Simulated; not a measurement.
# Rh2Si2, a composed functional: a self-consistent calculation at fixed positions

Program: an electronic-structure code (development build), plane waves with its own PAW datasets. The cell is a crystal's, with a point defect. It was generated, and needn't be a real material.

## Input

Lengths are in Å, energies in eV and positions fractional. Keys for the starting density, mixing and convergence are left out.

```yaml
crystal:
  lattice:
    - [0.012148, 3.926582, 0.003546]
    - [3.886247, 0.012148, -0.002287]
    - [1.952059, 1.964929, -4.935721]
  atoms:
    - { symbol: Rh, position: [0.708139, 0.212113, 0.566529] }
    - { symbol: Rh, position: [0.281559, 0.708889, 0.457234] }
    - { symbol: Si, position: [0.43109, 0.37937, 0.217506] }
    - { symbol: Si, position: [0.668198, 0.674402, 0.792645] }
kpoints:
  mp_grid: { grid: [5, 5, 4], shift: [0.0, 0.5, 0.5] }
magnetization:
  spin_polarized: false
scf:
  occupations: { method: fermi_dirac }
  lower_state_search: "off"
hamiltonian:
  pseudopotentials: { kind: paw }
  xc: { exchange: r2scan, correlation: pbesol }
basis:
  ecutwfc: 500
```

## Result

- Free energy: -14128.1992 eV per cell, -3532.0498 eV per atom (its zero depends on the PAW datasets)
- Energy extrapolated to zero smearing: -14128.1745 eV per cell
- Valence electrons: 42
- k-points at the start of the run: 50
- Spin: not polarised

Electrons near each atom are the smooth valence density's integral over a sphere (radii in Å: Rh 1.40, Si 1.40). The spheres may overlap, only waves up to 11 Å⁻¹ are summed, and the values aren't ionic charges.

| Atom | Electrons |
|---|---|
| Rh 1 | 16.63 |
| Rh 2 | 16.56 |
| Si 3 | 4.02 |
| Si 4 | 4.28 |

Long-wave Fourier components of the smooth valence density, as its integral over the cell times exp(-iG·r), in electrons:

| h k l | d, Å | Re | Im |
|---|---|---|---|
| 0 0 1 | 4.936 | -25.5 | 1.96 |
| 1 0 0 | 3.651 | -7.97 | 0.57 |
| 1 0 1 | 3.646 | -5.39 | 1.03 |
| 0 1 1 | 3.618 | 5.53 | 2.10 |
| 0 1 0 | 3.615 | -2.03 | 0.28 |
| 1 1 1 | 2.771 | -18.0 | -4.98 |
| 1 -1 0 | 2.753 | -17.2 | 4.02 |
| 1 0 -1 | 2.524 | 10.4 | 0.88 |
| 1 0 2 | 2.520 | 8.39 | -1.11 |
| 0 1 2 | 2.513 | -11.2 | -1.30 |
| 0 1 -1 | 2.510 | -4.95 | -2.03 |
| 0 0 2 | 2.468 | 12.6 | -1.97 |
| 1 1 0 | 2.417 | 16.2 | 4.76 |
| 1 1 2 | 2.416 | 15.7 | 1.79 |

This state isn't known to be the ground state.
